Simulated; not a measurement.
# SrF6Cr, r2SCAN: a self-consistent calculation at fixed positions

Program: an electronic-structure code (development build), plane waves with its own PAW datasets. The cell matches entry 1525279 of the Crystallography Open Database, at 0.963 times its volume per atom.

## Input

Lengths are in Å, energies in eV and positions fractional. Keys for the starting density, mixing and convergence are left out.

```yaml
crystal:
  lattice:
    - [3.50953508, 2.02622951, 2.25873066]
    - [-3.50953508, 2.02622951, 2.25873066]
    - [0.0, -4.05245902, 2.25873066]
  atoms:
    - { symbol: Sr, position: [0.5, 0.5, 0.5] }
    - { symbol: F, position: [0.263, 0.888, 0.263] }
    - { symbol: F, position: [0.263, 0.263, 0.888] }
    - { symbol: F, position: [0.888, 0.263, 0.263] }
    - { symbol: F, position: [0.737, 0.112, 0.737] }
    - { symbol: F, position: [0.112, 0.737, 0.737] }
    - { symbol: F, position: [0.737, 0.737, 0.112] }
    - { symbol: Cr, position: [0.0, 0.0, 0.0] }
kpoints:
  mp_grid: { grid: [4, 4, 4], shift: [0.0, 0.0, 0.0] }
magnetization:
  spin_polarized: true
scf:
  occupations: { method: methfessel_paxton, width: 0.25 }
hamiltonian:
  pseudopotentials: { kind: paw }
  xc: r2scan
basis:
  ecutwfc: 500
```

## Result

- Free energy: -11805.1949 eV per cell, -1475.6494 eV per atom (its zero depends on the PAW datasets)
- Energy extrapolated to zero smearing: -11805.1998 eV per cell
- Valence electrons: 66
- k-points at the start of the run: 36 (the crystal's symmetry wasn't imposed)
- Spin: collinear
- Total spin moment of the cell: about 2.0 μB

Electrons near each atom are the smooth valence density's integral over a sphere (radii in Å: Sr 1.40, F 0.96, Cr 1.40). The spheres may overlap, only waves up to 11 Å⁻¹ are summed, and the values aren't ionic charges. The spin moments are the program's own, from other spheres that don't overlap.

| Atom | Electrons | Spin moment, μB |
|---|---|---|
| Sr 1 | 7.94 | 0.00 |
| F 2 | 6.78 | 0.01 |
| F 3 | 6.78 | 0.01 |
| F 4 | 6.79 | 0.03 |
| F 5 | 6.78 | 0.01 |
| F 6 | 6.79 | 0.03 |
| F 7 | 6.78 | 0.01 |
| Cr 8 | 15.93 | 1.56 |

Long-wave Fourier components of the smooth valence density, as its integral over the cell times exp(-iG·r), in electrons:

| h k l | d, Å | Re | Im |
|---|---|---|---|
| 0 1 0 | 4.525 | 12.1 | 0.00 |
| 1 0 0 | 4.525 | 12.1 | 0.00 |
| 0 0 1 | 4.525 | 12.1 | 0.00 |
| 1 -1 0 | 3.510 | 10.4 | 0.00 |
| 0 1 -1 | 3.510 | 10.4 | 0.00 |
| 1 0 -1 | 3.510 | 10.4 | 0.00 |
| 1 0 1 | 2.959 | 15.5 | 0.00 |
| 0 1 1 | 2.959 | 15.5 | 0.00 |
| 1 1 0 | 2.959 | 15.5 | 0.00 |
| 1 -1 1 | 2.773 | 13.7 | 0.00 |
| 1 -1 -1 | 2.773 | 13.6 | 0.00 |
| 1 1 -1 | 2.773 | 13.7 | 0.00 |
| 0 2 0 | 2.262 | -5.96 | 0.00 |
| 2 0 0 | 2.262 | -5.86 | 0.00 |

This state isn't known to be the ground state.
